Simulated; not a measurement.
# In2S2O4, r2SCAN: a self-consistent calculation at fixed positions

Program: an electronic-structure code (development build), plane waves with its own PAW datasets. The cell is a known structure type with other elements put in, at an estimated volume. It was generated, and needn't be a real material.

## Input

Lengths are in Å, energies in eV and positions fractional. Keys for the starting density, mixing and convergence are left out.

```yaml
crystal:
  lattice:
    - [0.0, 4.595289, 0.0]
    - [4.595289, 0.0, 0.0]
    - [2.297644, 2.297644, -4.90598]
  atoms:
    - { symbol: In, position: [0.0, 0.0, 0.0] }
    - { symbol: In, position: [0.75, 0.25, 0.5] }
    - { symbol: S, position: [0.5, 0.5, 0.0] }
    - { symbol: S, position: [0.25, 0.75, 0.5] }
    - { symbol: O, position: [0.25, 0.25, 0.5] }
    - { symbol: O, position: [0.0, 0.5, 0.0] }
    - { symbol: O, position: [0.5, 0.0, 0.0] }
    - { symbol: O, position: [0.75, 0.75, 0.5] }
kpoints:
  mp_grid: { grid: [4, 4, 4], shift: [0.0, 0.0, 0.0] }
magnetization:
  spin_polarized: false
scf:
  occupations: { method: fermi_dirac }
  lower_state_search: "off"
hamiltonian:
  pseudopotentials: { kind: paw }
  xc: r2scan
basis:
  ecutwfc: 500
```

## Result

- Free energy: -15299.9554 eV per cell, -1912.4944 eV per atom (its zero depends on the PAW datasets)
- Energy extrapolated to zero smearing: -15299.9204 eV per cell
- Valence electrons: 62
- k-points at the start of the run: 13
- Spin: not polarised

Electrons near each atom are the smooth valence density's integral over a sphere (radii in Å: In 1.40, S 1.32, O 0.95). The spheres may overlap, only waves up to 11 Å⁻¹ are summed, and the values aren't ionic charges.

| Atom | Electrons |
|---|---|
| In 1 | 11.28 |
| In 2 | 11.28 |
| S 3 | 5.01 |
| S 4 | 5.01 |
| O 5 | 5.52 |
| O 6 | 5.52 |
| O 7 | 5.52 |
| O 8 | 5.52 |

Long-wave Fourier components of the smooth valence density, as its integral over the cell times exp(-iG·r), in electrons:

| h k l | d, Å | Re | Im |
|---|---|---|---|
| 0 1 0 | 4.162 | 5.52 | -5.52 |
| 0 1 1 | 4.162 | 5.52 | 5.52 |
| 1 0 0 | 4.162 | 5.52 | 5.52 |
| 1 0 1 | 4.162 | 5.52 | -5.52 |
| 1 1 0 | 2.709 | 1.39 | 0.00 |
| 1 1 2 | 2.709 | 1.39 | 0.00 |
| 1 -1 1 | 2.709 | 1.39 | 0.00 |
| 1 -1 -1 | 2.709 | 1.39 | 0.00 |
| 0 1 2 | 2.665 | 4.80 | -4.80 |
| 0 1 -1 | 2.665 | 4.80 | 4.80 |
| 1 0 2 | 2.665 | 4.80 | 4.80 |
| 1 0 -1 | 2.665 | 4.80 | -4.80 |
| 0 0 2 | 2.453 | 30.3 | 0.00 |
| 0 2 1 | 2.298 | 28.7 | 0.00 |

This state isn't known to be the ground state.
